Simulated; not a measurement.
# TlPd3, r2SCAN: a self-consistent calculation at fixed positions

Program: an electronic-structure code (development build), plane waves with its own PAW datasets. The cell matches entry 1522856 of the Crystallography Open Database, at 0.965 times its volume per atom.

## Input

Lengths are in Å, energies in eV and positions fractional. Keys for the starting density, mixing and convergence are left out.

```yaml
crystal:
  lattice:
    - [-2.04875243, 2.04875243, 3.70465436]
    - [2.04875243, -2.04875243, 3.70465436]
    - [2.04875243, 2.04875243, -3.70465436]
  atoms:
    - { symbol: Tl, position: [0.0, 0.0, 0.0] }
    - { symbol: Pd, position: [0.75, 0.25, 0.5] }
    - { symbol: Pd, position: [0.25, 0.75, 0.5] }
    - { symbol: Pd, position: [0.5, 0.5, 0.0] }
kpoints:
  mp_grid: { grid: [5, 5, 6], shift: [0.0, 0.0, 0.0] }
magnetization:
  spin_polarized: false
scf:
  occupations: { method: fermi_dirac }
  lower_state_search: "off"
hamiltonian:
  pseudopotentials: { kind: paw }
  xc: r2scan
basis:
  ecutwfc: 500
```

## Result

- Free energy: -32416.7058 eV per cell, -8104.1764 eV per atom (its zero depends on the PAW datasets)
- Energy extrapolated to zero smearing: -32416.6821 eV per cell
- Valence electrons: 67
- k-points at the start of the run: 48
- Spin: not polarised

Electrons near each atom are the smooth valence density's integral over a sphere (radii in Å: Tl 1.40, Pd 1.40). The spheres may overlap, only waves up to 11 Å⁻¹ are summed, and the values aren't ionic charges.

| Atom | Electrons |
|---|---|
| Tl 1 | 11.54 |
| Pd 2 | 17.45 |
| Pd 3 | 17.45 |
| Pd 4 | 17.44 |

Long-wave Fourier components of the smooth valence density, as its integral over the cell times exp(-iG·r), in electrons:

| h k l | d, Å | Re | Im |
|---|---|---|---|
| 1 1 -1 | 3.705 | -5.07 | 0.00 |
| 0 1 0 | 3.586 | -5.04 | 0.00 |
| 0 1 -1 | 3.586 | -5.04 | 0.00 |
| 1 0 0 | 3.586 | -5.04 | 0.00 |
| 1 0 -1 | 3.586 | -5.04 | 0.00 |
| 0 0 1 | 2.897 | -4.70 | 0.00 |
| 1 -1 0 | 2.897 | -4.70 | 0.00 |
| 0 2 -1 | 2.282 | 31.5 | 0.00 |
| 1 1 0 | 2.282 | 31.5 | 0.00 |
| 1 1 -2 | 2.282 | 31.5 | 0.00 |
| 2 0 -1 | 2.282 | 31.5 | 0.00 |
| 1 2 -2 | 2.115 | -3.84 | 0.00 |
| 1 2 -1 | 2.115 | -3.84 | 0.00 |
| 2 1 -2 | 2.115 | -3.84 | 0.00 |

This state isn't known to be the ground state.
